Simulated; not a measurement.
# TlBiSe2, r2SCAN: a self-consistent calculation at fixed positions

Program: an electronic-structure code (development build), plane waves with its own PAW datasets. The cell is a known structure type with other elements put in, at an estimated volume. It was generated, and needn't be a real material.

## Input

Lengths are in Å, energies in eV and positions fractional. Keys for the starting density, mixing and convergence are left out.

```yaml
crystal:
  lattice:
    - [2.133826, 3.69589, 0.0]
    - [-2.133826, 3.69589, 0.0]
    - [0.0, -2.463927, 7.58121]
  atoms:
    - { symbol: Tl, position: [0.5, 0.5, 0.5] }
    - { symbol: Bi, position: [0.0, 0.0, 0.0] }
    - { symbol: Se, position: [0.2624, 0.2624, 0.7872] }
    - { symbol: Se, position: [0.7376, 0.7376, 0.2128] }
kpoints:
  mp_grid: { grid: [5, 5, 3], shift: [0.0, 0.0, 0.5] }
magnetization:
  spin_polarized: false
scf:
  occupations: { method: cold, width: 0.0205 }
  lower_state_search: "off"
hamiltonian:
  pseudopotentials: { kind: paw }
  xc: r2scan
basis:
  ecutwfc: 500
```

## Result

- Free energy: -34827.9257 eV per cell, -8706.9814 eV per atom (its zero depends on the PAW datasets)
- Energy extrapolated to zero smearing: -34827.9257 eV per cell
- Valence electrons: 60
- k-points at the start of the run: 24
- Spin: not polarised

Electrons near each atom are the smooth valence density's integral over a sphere (radii in Å: Tl 1.40, Bi 1.40, Se 1.40). The spheres may overlap, only waves up to 11 Å⁻¹ are summed, and the values aren't ionic charges.

| Atom | Electrons |
|---|---|
| Tl 1 | 11.17 |
| Bi 2 | 12.58 |
| Se 3 | 14.99 |
| Se 4 | 14.99 |

Long-wave Fourier components of the smooth valence density, as its integral over the cell times exp(-iG·r), in electrons:

| h k l | d, Å | Re | Im |
|---|---|---|---|
| 0 0 1 | 7.581 | 8.63 | 0.00 |
| 0 0 2 | 3.791 | -4.08 | 0.00 |
| 0 1 0 | 3.648 | -0.83 | 0.00 |
| 1 0 0 | 3.648 | -0.83 | 0.00 |
| 1 1 -1 | 3.648 | -0.83 | 0.00 |
| 0 1 -1 | 3.515 | -6.56 | 0.00 |
| 1 0 -1 | 3.515 | -6.56 | 0.00 |
| 1 1 0 | 3.515 | -6.56 | 0.00 |
| 0 1 1 | 3.099 | 36.5 | 0.00 |
| 1 0 1 | 3.099 | 36.5 | 0.00 |
| 1 1 -2 | 3.099 | 36.5 | 0.00 |
| 1 1 1 | 2.868 | -7.17 | 0.00 |
| 0 1 -2 | 2.868 | -7.17 | 0.00 |
| 1 0 -2 | 2.868 | -7.17 | 0.00 |

This state isn't known to be the ground state.
